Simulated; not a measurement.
# Sr4Cd2S4, PBE: a self-consistent calculation at fixed positions

Program: an electronic-structure code (development build), plane waves with its own PAW datasets. The cell is a known structure type with other elements put in, then strained and with its atoms displaced. It was generated, and needn't be a real material.

## Input

Lengths are in Å, energies in eV and positions fractional. Keys for the starting density, mixing and convergence are left out.

```yaml
crystal:
  lattice:
    - [4.45421, 0.003771, -0.029585]
    - [2.219936, -8.441257, -0.033652]
    - [0.050498, -0.016933, -7.6449]
  atoms:
    - { symbol: Sr, position: [0.234355, 0.402564, 0.414997] }
    - { symbol: Sr, position: [0.676031, 0.610774, 0.882494] }
    - { symbol: Sr, position: [0.47057, 0.070697, 0.74223] }
    - { symbol: Sr, position: [0.530681, 0.940619, 0.244403] }
    - { symbol: Cd, position: [0.047013, 0.818941, 0.575859] }
    - { symbol: Cd, position: [0.907584, 0.198306, 0.066668] }
    - { symbol: S, position: [0.017277, 0.890528, 0.928423] }
    - { symbol: S, position: [0.887169, 0.129416, 0.474329] }
    - { symbol: S, position: [0.326285, 0.338239, 0.985919] }
    - { symbol: S, position: [0.70136, 0.632659, 0.462043] }
kpoints:
  mp_grid: { grid: [4, 2, 3], shift: [0.5, 0.0, 0.0] }
magnetization:
  spin_polarized: false
scf:
  occupations: { method: fermi_dirac, width: 0.0459 }
  lower_state_search: "off"
hamiltonian:
  pseudopotentials: { kind: paw }
  xc: pbe
basis:
  ecutwfc: 420
```

## Result

- Free energy: -34304.1595 eV per cell, -3430.4160 eV per atom (its zero depends on the PAW datasets)
- Energy extrapolated to zero smearing: -34304.1378 eV per cell
- Valence electrons: 104
- k-points at the start of the run: 12
- Spin: not polarised

Electrons near each atom are the smooth valence density's integral over a sphere (radii in Å: Sr 1.40, Cd 1.40, S 1.32). The spheres may overlap, only waves up to 11 Å⁻¹ are summed, and the values aren't ionic charges.

| Atom | Electrons |
|---|---|
| Sr 1 | 8.02 |
| Sr 2 | 7.96 |
| Sr 3 | 8.09 |
| Sr 4 | 8.02 |
| Cd 5 | 18.81 |
| Cd 6 | 18.83 |
| S 7 | 5.29 |
| S 8 | 5.29 |
| S 9 | 5.30 |
| S 10 | 5.30 |

Long-wave Fourier components of the smooth valence density, as its integral over the cell times exp(-iG·r), in electrons:

| h k l | d, Å | Re | Im |
|---|---|---|---|
| 0 1 0 | 8.443 | 17.6 | -1.86 |
| 0 0 1 | 7.644 | -1.12 | 3.03 |
| 0 1 1 | 5.679 | -14.1 | -21.6 |
| 0 1 -1 | 5.654 | 14.7 | -25.2 |
| 1 0 0 | 4.309 | 18.5 | 6.15 |
| 1 1 0 | 4.305 | 8.90 | 3.09 |
| 0 2 0 | 4.221 | -12.9 | 1.09 |
| 0 0 2 | 3.822 | 23.7 | -7.54 |
| 1 1 1 | 3.773 | -4.26 | -16.4 |
| 1 0 1 | 3.772 | -0.74 | 11.7 |
| 1 0 -1 | 3.735 | -6.61 | 10.4 |
| 1 1 -1 | 3.729 | 10.9 | -20.1 |
| 0 2 1 | 3.703 | -1.12 | -13.9 |
| 0 2 -1 | 3.688 | -6.15 | -13.4 |

This state isn't known to be the ground state.
